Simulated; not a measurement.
# Cu2I4Ga2, r2SCAN: a self-consistent calculation at fixed positions

Program: an electronic-structure code (development build), plane waves with its own PAW datasets. The cell is a known structure type with other elements put in, then strained and with its atoms displaced. It was generated, and needn't be a real material.

## Input

Lengths are in Å, energies in eV and positions fractional. Keys for the starting density, mixing and convergence are left out.

```yaml
crystal:
  lattice:
    - [0.002051, 6.239875, 0.000826]
    - [6.205661, 0.002051, 0.034998]
    - [3.069086, 3.120142, -6.201334]
  atoms:
    - { symbol: Cu, position: [0.99655, 0.004009, 0.995415] }
    - { symbol: Cu, position: [0.752892, 0.242389, 0.503833] }
    - { symbol: I, position: [0.384543, 0.37429, 0.744438] }
    - { symbol: I, position: [0.627825, 0.124643, 0.257136] }
    - { symbol: I, position: [0.877382, 0.876239, 0.752515] }
    - { symbol: I, position: [0.139804, 0.619552, 0.245118] }
    - { symbol: Ga, position: [0.502349, 0.498186, 0.998016] }
    - { symbol: Ga, position: [0.248113, 0.747995, 0.494399] }
kpoints:
  mp_grid: { grid: [3, 3, 3], shift: [0.0, 0.5, 0.0] }
magnetization:
  spin_polarized: false
scf:
  occupations: { method: gaussian, width: 0.0191 }
  lower_state_search: "off"
hamiltonian:
  pseudopotentials: { kind: paw }
  xc: r2scan
basis:
  ecutwfc: 500
```

## Result

- Free energy: -50953.0568 eV per cell, -6369.1321 eV per atom (its zero depends on the PAW datasets)
- Energy extrapolated to zero smearing: -50953.0568 eV per cell
- Valence electrons: 132
- k-points at the start of the run: 14
- Spin: not polarised

Electrons near each atom are the smooth valence density's integral over a sphere (radii in Å: Cu 1.40, I 1.40, Ga 1.40). The spheres may overlap, only waves up to 11 Å⁻¹ are summed, and the values aren't ionic charges.

| Atom | Electrons |
|---|---|
| Cu 1 | 18.30 |
| Cu 2 | 18.35 |
| I 3 | 15.12 |
| I 4 | 15.13 |
| I 5 | 15.14 |
| I 6 | 15.14 |
| Ga 7 | 12.09 |
| Ga 8 | 12.06 |

Long-wave Fourier components of the smooth valence density, as its integral over the cell times exp(-iG·r), in electrons:

| h k l | d, Å | Re | Im |
|---|---|---|---|
| 0 0 1 | 6.219 | -0.49 | 0.70 |
| 1 0 0 | 5.578 | 5.17 | 6.30 |
| 0 1 0 | 5.578 | 6.48 | -7.00 |
| 1 0 1 | 5.577 | 4.76 | -5.00 |
| 0 1 1 | 5.528 | 5.64 | 7.49 |
| 1 1 1 | 4.402 | 0.00 | -0.59 |
| 1 -1 0 | 4.399 | 0.09 | 2.58 |
| 1 1 0 | 3.607 | 52.9 | 47.1 |
| 1 -1 1 | 3.604 | 53.5 | 46.4 |
| 1 1 2 | 3.579 | 49.3 | -44.5 |
| 1 -1 -1 | 3.578 | 48.4 | -47.2 |
| 0 1 -1 | 3.465 | 4.22 | 5.41 |
| 1 0 -1 | 3.454 | 7.90 | -5.98 |
| 1 0 2 | 3.453 | 6.30 | 6.67 |

This state isn't known to be the ground state.
